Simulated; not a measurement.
# Ba3Sb2O7, r2SCAN: a self-consistent calculation at fixed positions

Program: an electronic-structure code (development build), plane waves with its own PAW datasets. The cell is a crystal's, with a point defect. It was generated, and needn't be a real material.

## Input

Lengths are in Å, energies in eV and positions fractional. Keys for the starting density, mixing and convergence are left out.

```yaml
crystal:
  lattice:
    - [2.975462, 5.157045, 0.002349]
    - [-2.979116, 5.159155, 0.007934]
    - [-0.005613, -3.431468, 7.2735]
  atoms:
    - { symbol: Ba, position: [0.979778, 0.021362, 0.999459] }
    - { symbol: Ba, position: [0.21057, 0.191878, 0.627766] }
    - { symbol: Ba, position: [0.820243, 0.757072, 0.379374] }
    - { symbol: Sb, position: [0.40196, 0.423562, 0.226902] }
    - { symbol: Sb, position: [0.589331, 0.588874, 0.766418] }
    - { symbol: O, position: [0.27156, 0.777899, 0.291621] }
    - { symbol: O, position: [0.29055, 0.292148, 0.317054] }
    - { symbol: O, position: [0.742489, 0.234995, 0.703788] }
    - { symbol: O, position: [0.218098, 0.71365, 0.686426] }
    - { symbol: O, position: [0.724775, 0.728548, 0.681298] }
    - { symbol: O, position: [0.34255, 0.317665, 0.988226] }
    - { symbol: O, position: [0.691978, 0.650604, 0.022942] }
kpoints:
  mp_grid: { grid: [4, 4, 3], shift: [0.5, 0.5, 0.5] }
magnetization:
  spin_polarized: false
scf:
  occupations: { method: fermi_dirac }
  lower_state_search: "off"
hamiltonian:
  pseudopotentials: { kind: paw }
  xc: r2scan
basis:
  ecutwfc: 500
```

## Result

- Free energy: -34878.0863 eV per cell, -2906.5072 eV per atom (its zero depends on the PAW datasets)
- Energy extrapolated to zero smearing: -34878.0863 eV per cell
- Valence electrons: 102
- k-points at the start of the run: 24
- Spin: not polarised

Electrons near each atom are the smooth valence density's integral over a sphere (radii in Å: Ba 1.40, Sb 1.40, O 0.95). The spheres may overlap, only waves up to 11 Å⁻¹ are summed, and the values aren't ionic charges.

| Atom | Electrons |
|---|---|
| Ba 1 | 7.31 |
| Ba 2 | 7.33 |
| Ba 3 | 7.35 |
| Sb 4 | 15.02 |
| Sb 5 | 14.56 |
| O 6 | 5.82 |
| O 7 | 5.90 |
| O 8 | 5.82 |
| O 9 | 5.73 |
| O 10 | 5.77 |
| O 11 | 5.84 |
| O 12 | 5.72 |

Long-wave Fourier components of the smooth valence density, as its integral over the cell times exp(-iG·r), in electrons:

| h k l | d, Å | Re | Im |
|---|---|---|---|
| 0 0 1 | 7.277 | 1.25 | 5.02 |
| 0 1 0 | 5.023 | -19.1 | 5.12 |
| 1 1 -1 | 5.018 | -15.3 | -4.66 |
| 1 0 0 | 5.017 | -16.3 | -4.84 |
| 1 1 0 | 4.667 | 5.81 | 1.83 |
| 1 0 -1 | 4.663 | 15.3 | 1.71 |
| 0 1 -1 | 4.659 | 3.73 | -5.27 |
| 0 1 1 | 3.754 | -9.53 | -2.61 |
| 1 0 1 | 3.747 | -21.6 | 3.79 |
| 1 1 -2 | 3.745 | -12.5 | 2.72 |
| 0 0 2 | 3.639 | -23.7 | -5.26 |
| 1 1 1 | 3.336 | 22.5 | 3.37 |
| 1 0 -2 | 3.333 | 15.9 | 4.65 |
| 0 1 -2 | 3.328 | 18.8 | -5.19 |

This state isn't known to be the ground state.
